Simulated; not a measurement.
# Cs2Zr2Cu2Se6, PBE: a self-consistent calculation at fixed positions

Program: an electronic-structure code (development build), plane waves with its own PAW datasets. The cell is a slab in vacuum. It was generated, and needn't be a real material.

## Input

Lengths are in Å, energies in eV and positions fractional. Keys for the starting density, mixing and convergence are left out.

```yaml
crystal:
  lattice:
    - [8.379167, 0.0, 0.0]
    - [0.963771, -3.847565, 0.0]
    - [0.0, 0.0, 18.513405]
  atoms:
    - { symbol: Cs, position: [0.5135, 0.755672, 0.054226] }
    - { symbol: Cs, position: [0.488382, 0.306516, 0.335253] }
    - { symbol: Zr, position: [0.997035, 0.012604, 0.197355] }
    - { symbol: Zr, position: [0.993945, 0.084552, 0.482833] }
    - { symbol: Cu, position: [0.06695, 0.472588, 0.055943] }
    - { symbol: Cu, position: [0.919152, 0.589297, 0.337563] }
    - { symbol: Se, position: [0.218946, 0.418095, 0.168557] }
    - { symbol: Se, position: [0.76587, 0.685858, 0.458619] }
    - { symbol: Se, position: [0.758034, 0.645119, 0.231774] }
    - { symbol: Se, position: [0.232811, 0.457761, 0.510837] }
    - { symbol: Se, position: [0.881865, 0.075419, 0.056292] }
    - { symbol: Se, position: [0.114188, 0.996036, 0.338135] }
kpoints:
  mp_grid: { grid: [3, 5, 1], shift: [0.5, 0.5, 0.0] }
magnetization:
  spin_polarized: false
scf:
  occupations: { method: fermi_dirac }
  lower_state_search: "off"
hamiltonian:
  pseudopotentials: { kind: paw }
  xc: pbe
basis:
  ecutwfc: 420
```

## Result

- Free energy: -65785.0985 eV per cell, -5482.0915 eV per atom (its zero depends on the PAW datasets)
- Energy extrapolated to zero smearing: -65785.0927 eV per cell
- Valence electrons: 176
- k-points at the start of the run: 8
- Spin: not polarised

Electrons near each atom are the smooth valence density's integral over a sphere (radii in Å: Cs 1.40, Zr 1.40, Cu 1.40, Se 1.40). The spheres may overlap, only waves up to 11 Å⁻¹ are summed, and the values aren't ionic charges.

| Atom | Electrons |
|---|---|
| Cs 1 | 6.68 |
| Cs 2 | 6.69 |
| Zr 3 | 9.78 |
| Zr 4 | 9.71 |
| Cu 5 | 18.39 |
| Cu 6 | 18.53 |
| Se 7 | 15.10 |
| Se 8 | 15.04 |
| Se 9 | 15.06 |
| Se 10 | 14.90 |
| Se 11 | 15.04 |
| Se 12 | 15.07 |

Long-wave Fourier components of the smooth valence density, as its integral over the cell times exp(-iG·r), in electrons:

| h k l | d, Å | Re | Im |
|---|---|---|---|
| 0 0 1 | 18.513 | -11.3 | -96.7 |
| 0 0 2 | 9.257 | 20.4 | -5.32 |
| 1 0 0 | 8.128 | 68.2 | 2.65 |
| 1 0 1 | 7.442 | 7.39 | -39.5 |
| 1 0 -1 | 7.442 | -6.66 | 37.2 |
| 0 0 3 | 6.171 | -3.34 | -27.6 |
| 1 0 2 | 6.108 | -5.57 | -6.57 |
| 1 0 -2 | 6.108 | 23.8 | -4.00 |
| 1 0 3 | 4.915 | 10.5 | -5.09 |
| 1 0 -3 | 4.915 | 5.95 | 29.7 |
| 0 0 4 | 4.628 | 20.5 | -26.4 |
| 2 0 0 | 4.064 | -2.99 | -1.34 |
| 1 0 4 | 4.022 | -5.84 | -7.76 |
| 1 0 -4 | 4.022 | 9.03 | 33.2 |

This state isn't known to be the ground state.
